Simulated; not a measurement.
# O10RbNb3Sr2, a composed functional: a self-consistent calculation at fixed positions

Program: an electronic-structure code (development build), plane waves with its own PAW datasets. The cell is strained, with displaced atoms. It was generated, and needn't be a real material.

## Input

Lengths are in Å, energies in eV and positions fractional. Keys for the starting density, mixing and convergence are left out.

```yaml
crystal:
  lattice:
    - [3.94540089, 0.01343308, 0.03577805]
    - [0.01343308, 3.9757859, -0.00616258]
    - [0.14029546, -0.02416513, 15.50622353]
  atoms:
    - { symbol: O, position: [0.00197095, 0.50248388, 0.26569438] }
    - { symbol: O, position: [0.5026909, 0.99837105, 0.26437762] }
    - { symbol: O, position: [0.00283944, 0.50096915, 0.73483404] }
    - { symbol: O, position: [0.49844458, 0.00031737, 0.73481312] }
    - { symbol: O, position: [0.00617967, 0.00477713, 0.40003094] }
    - { symbol: O, position: [0.00111048, 0.99988488, 0.60057948] }
    - { symbol: Rb, position: [0.49983224, 0.49780101, 0.49958436] }
    - { symbol: O, position: [0.00461047, 0.50184066, 0.99912249] }
    - { symbol: O, position: [0.50105867, 0.99602329, 0.00020268] }
    - { symbol: Nb, position: [0.99949603, 0.99999257, 0.99900781] }
    - { symbol: Nb, position: [0.99984861, 0.00458355, 0.28821189] }
    - { symbol: Nb, position: [0.00023082, 0.99798664, 0.71184859] }
    - { symbol: Sr, position: [0.5013992, 0.50115834, 0.14583449] }
    - { symbol: Sr, position: [0.50301945, 0.50636702, 0.85378993] }
    - { symbol: O, position: [0.99261525, 0.00392037, 0.12902924] }
    - { symbol: O, position: [0.99967854, 0.00234852, 0.87215533] }
kpoints:
  mp_grid: { grid: [5, 5, 2], shift: [0.5, 0.0, 0.5] }
magnetization:
  spin_polarized: false
scf:
  occupations: { method: fermi_dirac }
  lower_state_search: "off"
hamiltonian:
  pseudopotentials: { kind: paw }
  xc: { exchange: r2scan, correlation: pbesol }
basis:
  ecutwfc: 500
```

## Result

- Free energy: -29843.1340 eV per cell, -1865.1959 eV per atom (its zero depends on the PAW datasets)
- Energy extrapolated to zero smearing: -29843.1340 eV per cell
- Valence electrons: 128
- k-points at the start of the run: 25
- Spin: not polarised

Electrons near each atom are the smooth valence density's integral over a sphere (radii in Å: O 0.95, Rb 1.40, Nb 1.40, Sr 1.40). The spheres may overlap, only waves up to 11 Å⁻¹ are summed, and the values aren't ionic charges.

| Atom | Electrons |
|---|---|
| O 1 | 5.80 |
| O 2 | 5.81 |
| O 3 | 5.81 |
| O 4 | 5.82 |
| O 5 | 5.80 |
| O 6 | 5.80 |
| Rb 7 | 7.44 |
| O 8 | 5.83 |
| O 9 | 5.84 |
| Nb 10 | 12.00 |
| Nb 11 | 12.17 |
| Nb 12 | 12.20 |
| Sr 13 | 7.99 |
| Sr 14 | 7.99 |
| O 15 | 5.73 |
| O 16 | 5.75 |

Long-wave Fourier components of the smooth valence density, as its integral over the cell times exp(-iG·r), in electrons:

| h k l | d, Å | Re | Im |
|---|---|---|---|
| 0 0 1 | 15.504 | 17.9 | 0.07 |
| 0 0 2 | 7.752 | -13.8 | 0.19 |
| 0 0 3 | 5.168 | 15.3 | 0.21 |
| 0 1 0 | 3.976 | 28.4 | 0.07 |
| 1 0 0 | 3.945 | 28.4 | -0.04 |
| 0 0 4 | 3.876 | 23.6 | 0.56 |
| 0 1 -1 | 3.854 | 1.88 | 0.43 |
| 0 1 1 | 3.848 | 0.86 | 0.45 |
| 1 0 1 | 3.840 | 1.49 | 0.49 |
| 1 0 -1 | 3.807 | 1.06 | 0.31 |
| 0 1 -2 | 3.542 | -5.46 | 0.05 |
| 1 0 2 | 3.542 | -5.10 | 0.13 |
| 0 1 2 | 3.533 | -5.35 | -0.11 |
| 1 0 -2 | 3.490 | -5.60 | -0.33 |

This state isn't known to be the ground state.
